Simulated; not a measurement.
# Li4Gd2F4, PBE +U: a self-consistent calculation at fixed positions

Program: an electronic-structure code (development build), plane waves with its own PAW datasets. The cell is a known structure type with other elements put in, at an estimated volume. It was generated, and needn't be a real material.

## Input

Lengths are in Å, energies in eV and positions fractional. Keys for the starting density, mixing and convergence are left out.

```yaml
crystal:
  lattice:
    - [0.0, 3.22713011, 0.0]
    - [8.24655639, 0.0, 0.0]
    - [2.0616391, 1.61356505, -5.29016842]
  atoms:
    - { symbol: Li, position: [0.2869, 0.39345, 0.4262] }
    - { symbol: Li, position: [0.2869, 0.89345, 0.4262] }
    - { symbol: Li, position: [0.7131, 0.10655, 0.5738] }
    - { symbol: Li, position: [0.7131, 0.60655, 0.5738] }
    - { symbol: Gd, position: [0.0, 0.25, 0.0] }
    - { symbol: Gd, position: [0.0, 0.75, 0.0] }
    - { symbol: F, position: [0.3577, 0.17885, 0.2846] }
    - { symbol: F, position: [0.3577, 0.67885, 0.2846] }
    - { symbol: F, position: [0.6423, 0.32115, 0.7154] }
    - { symbol: F, position: [0.6423, 0.82115, 0.7154] }
kpoints:
  mp_grid: { grid: [6, 3, 4], shift: [0.5, 0.5, 0.5] }
magnetization:
  spin_polarized: true
scf:
  occupations: { method: methfessel_paxton, width: 0.1725 }
hamiltonian:
  pseudopotentials: { kind: paw }
  xc: pbe
  hubbard:
    projectors: all-electron-ortho-atomic
    sites: [{ species: Gd, l: f, u_eff: 6.41 }]
total_charge: 2
basis:
  ecutwfc: 420
```

## Result

- Free energy: -22741.4323 eV per cell, -2274.1432 eV per atom (its zero depends on the PAW datasets)
- Energy extrapolated to zero smearing: -22741.4305 eV per cell
- Valence electrons: 74
- k-points at the start of the run: 36
- Spin: collinear
- Total spin moment of the cell: about 15.8 μB

Electrons near each atom are the smooth valence density's integral over a sphere (radii in Å: Li 1.40, Gd 1.40, F 0.96). The spheres may overlap, only waves up to 11 Å⁻¹ are summed, and the values aren't ionic charges. The spin moments are the program's own, from other spheres that don't overlap.

| Atom | Electrons | Spin moment, μB |
|---|---|---|
| Li 1 | 2.65 | 0.02 |
| Li 2 | 2.65 | 0.02 |
| Li 3 | 2.65 | 0.02 |
| Li 4 | 2.65 | 0.02 |
| Gd 5 | 15.75 | 6.92 |
| Gd 6 | 15.75 | 6.92 |
| F 7 | 6.74 | 0.03 |
| F 8 | 6.74 | 0.03 |
| F 9 | 6.74 | 0.03 |
| F 10 | 6.74 | 0.03 |

Long-wave Fourier components of the smooth valence density, as its integral over the cell times exp(-iG·r), in electrons:

| h k l | d, Å | Re | Im |
|---|---|---|---|
| 0 0 1 | 5.290 | 15.3 | 0.00 |
| 0 2 1 | 3.842 | -37.5 | 0.00 |
| 0 2 0 | 3.842 | -37.5 | 0.00 |
| 1 0 0 | 3.087 | 5.84 | 0.00 |
| 1 0 1 | 3.087 | 5.84 | 0.00 |
| 0 2 2 | 2.680 | -4.79 | 0.00 |
| 0 2 -1 | 2.680 | -4.78 | 0.00 |
| 0 0 2 | 2.645 | 4.20 | 0.00 |
| 1 2 1 | 2.541 | -4.63 | 0.00 |
| 1 -2 0 | 2.541 | -4.63 | 0.00 |
| 1 0 2 | 2.381 | 37.7 | 0.00 |
| 1 0 -1 | 2.381 | 37.7 | 0.00 |
| 1 2 2 | 2.291 | -14.0 | 0.00 |
| 1 -2 -1 | 2.291 | -14.0 | 0.00 |

This state isn't known to be the ground state.
